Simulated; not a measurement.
# Ni2S2Pt, r2SCAN +U: a self-consistent calculation at fixed positions

Program: an electronic-structure code (development build), plane waves with its own PAW datasets. The cell is a known structure type with other elements put in, then strained and with its atoms displaced. It was generated, and needn't be a real material.

## Input

Lengths are in Å, energies in eV and positions fractional. Keys for the starting density, mixing and convergence are left out.

```yaml
crystal:
  lattice:
    - [0.069154, 3.609049, 0.035441]
    - [3.601811, 0.069154, -0.031824]
    - [1.889068, 1.779426, -5.985847]
  atoms:
    - { symbol: Ni, position: [0.774037, 0.250084, 0.492416] }
    - { symbol: Ni, position: [0.255267, 0.744192, 0.502752] }
    - { symbol: S, position: [0.349594, 0.369994, 0.279717] }
    - { symbol: S, position: [0.626251, 0.640121, 0.72284] }
    - { symbol: Pt, position: [0.014571, 0.989605, 0.996006] }
kpoints:
  mp_grid: { grid: [5, 5, 3], shift: [0.0, 0.0, 0.0] }
magnetization:
  spin_polarized: true
scf:
  occupations: { method: fermi_dirac }
hamiltonian:
  pseudopotentials: { kind: paw }
  xc: r2scan
  hubbard:
    projectors: all-electron-ortho-atomic
    sites: [{ species: Ni, l: d, u_eff: 4.81 }]
basis:
  ecutwfc: 500
```

## Result

- Free energy: -26033.6941 eV per cell, -5206.7388 eV per atom (its zero depends on the PAW datasets)
- Energy extrapolated to zero smearing: -26033.6304 eV per cell
- Valence electrons: 66
- k-points at the start of the run: 38
- Spin: collinear
- Total spin moment of the cell: about 1.9 μB

Electrons near each atom are the smooth valence density's integral over a sphere (radii in Å: Ni 1.38, S 1.32, Pt 1.40). The spheres may overlap, only waves up to 11 Å⁻¹ are summed, and the values aren't ionic charges. The spin moments are the program's own, from other spheres that don't overlap.

| Atom | Electrons | Spin moment, μB |
|---|---|---|
| Ni 1 | 18.14 | 0.94 |
| Ni 2 | 18.15 | 0.93 |
| S 3 | 5.58 | 0.03 |
| S 4 | 5.53 | 0.02 |
| Pt 5 | 16.53 | -0.18 |

Long-wave Fourier components of the smooth valence density, as its integral over the cell times exp(-iG·r), in electrons:

| h k l | d, Å | Re | Im |
|---|---|---|---|
| 0 0 1 | 5.986 | -19.2 | -0.10 |
| 1 0 0 | 3.473 | 9.76 | -1.59 |
| 0 1 1 | 3.465 | 7.83 | 1.26 |
| 1 0 1 | 3.434 | 7.34 | -1.01 |
| 0 1 0 | 3.430 | 7.42 | 0.93 |
| 0 0 2 | 2.993 | 33.2 | 1.46 |
| 1 0 -1 | 2.703 | 11.1 | -0.63 |
| 0 1 2 | 2.697 | 14.6 | 1.02 |
| 1 0 2 | 2.649 | 13.0 | -0.22 |
| 0 1 -1 | 2.649 | 14.4 | 0.30 |
| 1 1 1 | 2.598 | -11.9 | 1.61 |
| 1 -1 0 | 2.500 | -12.1 | 1.68 |
| 1 1 0 | 2.385 | 31.8 | -2.02 |
| 1 1 2 | 2.382 | 31.7 | -0.88 |

This state isn't known to be the ground state.
